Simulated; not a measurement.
# Sc4Mg2Pb2, a composed functional: a self-consistent calculation at fixed positions

Program: an electronic-structure code (development build), plane waves with its own PAW datasets. The cell is a known structure type with other elements put in, then strained and with its atoms displaced. It was generated, and needn't be a real material.

## Input

Lengths are in Å, energies in eV and positions fractional. Keys for the starting density, mixing and convergence are left out.

```yaml
crystal:
  lattice:
    - [5.007241, 0.096847, -0.126546]
    - [-2.419749, 4.275031, 0.092229]
    - [-0.251878, 0.066551, 10.595451]
  atoms:
    - { symbol: Sc, position: [0.302829, 0.64938, 0.609043] }
    - { symbol: Sc, position: [0.648558, 0.355471, 0.096762] }
    - { symbol: Sc, position: [0.394106, 0.646398, 0.918008] }
    - { symbol: Sc, position: [0.634611, 0.311685, 0.389214] }
    - { symbol: Mg, position: [0.056814, 0.943724, 0.265817] }
    - { symbol: Mg, position: [0.072567, 0.001412, 0.744237] }
    - { symbol: Pb, position: [0.306152, 0.663288, 0.25595] }
    - { symbol: Pb, position: [0.634301, 0.297373, 0.740896] }
kpoints:
  mp_grid: { grid: [4, 4, 2], shift: [0.5, 0.5, 0.0] }
magnetization:
  spin_polarized: false
scf:
  occupations: { method: gaussian, width: 0.0403 }
  lower_state_search: "off"
hamiltonian:
  pseudopotentials: { kind: paw }
  xc: { exchange: b88, correlation: lda }
basis:
  ecutwfc: 420
```

## Result

- Free energy: -36619.9398 eV per cell, -4577.4925 eV per atom (its zero depends on the PAW datasets)
- Energy extrapolated to zero smearing: -36619.9355 eV per cell
- Valence electrons: 92
- k-points at the start of the run: 16
- Spin: not polarised

Electrons near each atom are the smooth valence density's integral over a sphere (radii in Å: Sc 1.40, Mg 1.40, Pb 1.40). The spheres may overlap, only waves up to 11 Å⁻¹ are summed, and the values aren't ionic charges.

| Atom | Electrons |
|---|---|
| Sc 1 | 9.42 |
| Sc 2 | 9.45 |
| Sc 3 | 9.42 |
| Sc 4 | 9.46 |
| Mg 5 | 9.26 |
| Mg 6 | 9.05 |
| Pb 7 | 12.31 |
| Pb 8 | 12.25 |

Long-wave Fourier components of the smooth valence density, as its integral over the cell times exp(-iG·r), in electrons:

| h k l | d, Å | Re | Im |
|---|---|---|---|
| 0 0 1 | 10.585 | -0.99 | -0.88 |
| 0 0 2 | 5.292 | -28.6 | -0.03 |
| 1 0 0 | 4.403 | -14.7 | -8.60 |
| 0 1 0 | 4.321 | -10.1 | 0.84 |
| 1 -1 0 | 4.256 | -8.28 | -10.0 |
| 1 0 -1 | 4.119 | -2.54 | 4.62 |
| 0 1 1 | 4.021 | 2.25 | 3.08 |
| 1 -1 -1 | 4.018 | 6.59 | -0.83 |
| 1 0 1 | 4.014 | -4.98 | 0.55 |
| 0 1 -1 | 3.980 | -8.12 | -1.14 |
| 1 -1 1 | 3.883 | 1.31 | 4.47 |
| 0 0 3 | 3.528 | 10.9 | 0.13 |
| 1 0 -2 | 3.447 | -9.36 | 8.84 |
| 1 -1 -2 | 3.399 | -3.25 | 6.70 |

This state isn't known to be the ground state.
